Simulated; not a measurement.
# Yb2Sn6Si4W2, PBE: a self-consistent calculation at fixed positions

Program: an electronic-structure code (development build), plane waves with its own PAW datasets. The cell is a stack of two films. It was generated, and needn't be a real material.

## Input

Lengths are in Å, energies in eV and positions fractional. Keys for the starting density, mixing and convergence are left out.

```yaml
crystal:
  lattice:
    - [4.507614, -0.004806, 0.016311]
    - [0.004816, -4.646752, 0.003485]
    - [0.051553, -0.010994, 14.509323]
  atoms:
    - { symbol: Yb, position: [0.823991, 0.01416, 0.0846] }
    - { symbol: Yb, position: [0.838347, 0.04663, 0.437294] }
    - { symbol: Sn, position: [0.809813, 0.521926, 0.264306] }
    - { symbol: Sn, position: [0.841527, 0.583207, 0.614613] }
    - { symbol: Sn, position: [0.380567, 0.5284, 0.090853] }
    - { symbol: Sn, position: [0.390069, 0.546056, 0.443582] }
    - { symbol: Sn, position: [0.334267, 0.042317, 0.272526] }
    - { symbol: Sn, position: [0.350951, 0.038736, 0.610176] }
    - { symbol: Si, position: [0.195685, 0.239556, 0.741779] }
    - { symbol: Si, position: [0.44619, 0.731378, 0.887961] }
    - { symbol: Si, position: [0.681783, 0.208588, 0.826304] }
    - { symbol: Si, position: [0.922391, 0.706033, 0.94157] }
    - { symbol: W, position: [0.957607, 0.718838, 0.774847] }
    - { symbol: W, position: [0.220746, 0.220263, 0.899267] }
kpoints:
  mp_grid: { grid: [4, 4, 2], shift: [0.5, 0.5, 0.5] }
magnetization:
  spin_polarized: false
scf:
  occupations: { method: fermi_dirac }
  lower_state_search: "off"
hamiltonian:
  pseudopotentials: { kind: paw }
  xc: pbe
basis:
  ecutwfc: 420
```

## Result

- Free energy: -87046.0890 eV per cell, -6217.5778 eV per atom (its zero depends on the PAW datasets)
- Energy extrapolated to zero smearing: -87045.9178 eV per cell
- Valence electrons: 176
- k-points at the start of the run: 16
- Spin: not polarised

Electrons near each atom are the smooth valence density's integral over a sphere (radii in Å: Yb 1.40, Sn 1.40, Si 1.40, W 1.40). The spheres may overlap, only waves up to 11 Å⁻¹ are summed, and the values aren't ionic charges.

| Atom | Electrons |
|---|---|
| Yb 1 | 22.11 |
| Yb 2 | 22.06 |
| Sn 3 | 12.19 |
| Sn 4 | 12.40 |
| Sn 5 | 12.22 |
| Sn 6 | 12.23 |
| Sn 7 | 12.20 |
| Sn 8 | 12.44 |
| Si 9 | 4.10 |
| Si 10 | 3.77 |
| Si 11 | 3.74 |
| Si 12 | 3.80 |
| W 13 | 12.67 |
| W 14 | 12.79 |

Long-wave Fourier components of the smooth valence density, as its integral over the cell times exp(-iG·r), in electrons:

| h k l | d, Å | Re | Im |
|---|---|---|---|
| 0 0 1 | 14.509 | -5.51 | -9.92 |
| 0 0 2 | 7.255 | 10.4 | -2.47 |
| 0 0 3 | 4.836 | -6.62 | -17.9 |
| 0 1 0 | 4.647 | 18.6 | -1.09 |
| 1 0 0 | 4.508 | 12.7 | 14.3 |
| 0 1 1 | 4.427 | -6.68 | -10.7 |
| 0 1 -1 | 4.423 | 5.64 | 4.78 |
| 1 0 1 | 4.313 | 15.8 | 3.84 |
| 1 0 -1 | 4.296 | -10.1 | -15.6 |
| 0 1 2 | 3.916 | 22.6 | -7.32 |
| 0 1 -2 | 3.910 | 3.65 | -7.32 |
| 1 0 2 | 3.841 | 4.72 | 10.8 |
| 1 0 -2 | 3.816 | -13.0 | 2.77 |
| 0 0 4 | 3.627 | -15.9 | -8.40 |

This state isn't known to be the ground state.
